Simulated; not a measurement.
# TiCoSn, PBE: a self-consistent calculation at fixed positions

Program: an electronic-structure code (development build), plane waves with its own PAW datasets. The cell is strained, with displaced atoms. It was generated, and needn't be a real material.

## Input

Lengths are in Å, energies in eV and positions fractional. Keys for the starting density, mixing and convergence are left out.

```yaml
crystal:
  lattice:
    - [-0.075099, 3.087397, 3.013823]
    - [2.934399, -0.037357, 2.97608]
    - [2.935927, 3.051182, -0.038884]
  atoms:
    - { symbol: Ti, position: [0.332321, 0.240709, 0.188673] }
    - { symbol: Co, position: [0.002891, 0.991006, 0.03039] }
    - { symbol: Sn, position: [0.532391, 0.497508, 0.447003] }
kpoints:
  mp_grid: { grid: [5, 5, 5], shift: [0.0, 0.0, 0.0] }
magnetization:
  spin_polarized: false
scf:
  occupations: { method: tetrahedron }
  lower_state_search: "off"
hamiltonian:
  pseudopotentials: { kind: paw }
  xc: pbe
basis:
  ecutwfc: 420
```

## Result

- Free energy: -13648.6492 eV per cell, -4549.5497 eV per atom (its zero depends on the PAW datasets)
- Valence electrons: 43
- k-points at the start of the run: 63
- Spin: not polarised

Electrons near each atom are the smooth valence density's integral over a sphere (radii in Å: Ti 1.40, Co 1.39, Sn 1.40). The spheres may overlap, only waves up to 11 Å⁻¹ are summed, and the values aren't ionic charges.

| Atom | Electrons |
|---|---|
| Ti 1 | 11.23 |
| Co 2 | 16.59 |
| Sn 3 | 12.56 |

Long-wave Fourier components of the smooth valence density, as its integral over the cell times exp(-iG·r), in electrons:

| h k l | d, Å | Re | Im |
|---|---|---|---|
| 1 0 0 | 3.550 | 0.42 | -5.46 |
| 0 0 1 | 3.494 | 7.65 | -13.1 |
| 0 1 0 | 3.489 | 4.78 | -7.47 |
| 1 1 1 | 3.433 | 4.90 | 4.61 |
| 1 0 1 | 3.087 | 13.4 | -0.58 |
| 1 1 0 | 3.014 | 14.1 | 2.26 |
| 0 1 1 | 2.971 | 13.5 | -2.10 |
| 1 -1 0 | 2.167 | 20.3 | -4.90 |
| 0 1 -1 | 2.157 | 20.4 | -1.01 |
| 2 1 1 | 2.156 | 20.1 | -4.97 |
| 1 0 -1 | 2.143 | 18.2 | -5.32 |
| 1 1 2 | 2.115 | 19.3 | 0.78 |
| 1 2 1 | 2.089 | 20.4 | -0.15 |
| 2 0 1 | 1.868 | 6.62 | 1.79 |

This state isn't known to be the ground state.
